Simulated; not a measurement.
# Lu3N3, a composed functional: a self-consistent calculation at fixed positions

Program: an electronic-structure code (development build), plane waves with its own PAW datasets. The cell is a known structure type with other elements put in, at an estimated volume. It was generated, and needn't be a real material.

## Input

Lengths are in Å, energies in eV and positions fractional. Keys for the starting density, mixing and convergence are left out.

```yaml
crystal:
  lattice:
    - [5.668432, 0.0, 0.0]
    - [-2.834216, 4.909008, 0.0]
    - [0.0, 0.0, 3.175674]
  atoms:
    - { symbol: Lu, position: [0.3333, 0.6667, 0.5] }
    - { symbol: Lu, position: [0.6667, 0.3333, 0.5] }
    - { symbol: Lu, position: [0.0, 0.0, 0.0] }
    - { symbol: "N", position: [0.3928, 0.0, 0.0] }
    - { symbol: "N", position: [0.6072, 0.6072, 0.0] }
    - { symbol: "N", position: [0.0, 0.3928, 0.0] }
kpoints:
  mp_grid: { grid: [2, 2, 4], shift: [0, 0, 0] }
magnetization:
  spin_polarized: false
scf:
  occupations: { method: fermi_dirac, width: 0.0147 }
hamiltonian:
  pseudopotentials: { kind: paw }
  xc:
    exchange: pbe
    correlation: pbe
    exx: { coeff: 0.138, omega: 0.24 }
basis:
  ecutwfc: 420
```

## Result

The hybrid ran on the mesh above. Its free energy and density were then corrected to a 4×4×6 mesh, by adding the change that a PBE run showed between the two meshes.

- Free energy: -45355.1692 eV per cell, -7559.1949 eV per atom (its zero depends on the PAW datasets)
- Valence electrons: 90
- k-points at the start of the run: 9
- Spin: not polarised

Electrons near each atom are the smooth valence density's integral over a sphere (radii in Å: Lu 1.40, N 1.02). The spheres may overlap, only waves up to 11 Å⁻¹ are summed, and the values aren't ionic charges.

| Atom | Electrons |
|---|---|
| Lu 1 | 23.13 |
| Lu 2 | 23.13 |
| Lu 3 | 23.16 |
| N 4 | 4.88 |
| N 5 | 4.89 |
| N 6 | 4.88 |

Long-wave Fourier components of the smooth valence density, as its integral over the cell times exp(-iG·r), in electrons:

| h k l | d, Å | Re | Im |
|---|---|---|---|
| 1 0 0 | 4.909 | -2.62 | 0.00 |
| 0 1 0 | 4.909 | -2.62 | 0.00 |
| 1 -1 0 | 4.909 | -2.64 | 0.00 |
| 0 0 1 | 3.176 | -6.41 | 0.00 |
| 1 1 0 | 2.834 | 45.5 | -7.65 |
| 2 -1 0 | 2.834 | 45.5 | 7.65 |
| 1 -2 0 | 2.834 | 45.5 | -7.65 |
| 1 0 1 | 2.666 | 30.3 | 0.00 |
| 1 0 -1 | 2.666 | 30.3 | 0.00 |
| 0 1 1 | 2.666 | 30.3 | 0.00 |
| 0 1 -1 | 2.666 | 30.3 | 0.00 |
| 1 -1 1 | 2.666 | 30.3 | 0.00 |
| 1 -1 -1 | 2.666 | 30.3 | 0.00 |
| 2 0 0 | 2.454 | 4.04 | 0.00 |

This state isn't known to be the ground state.
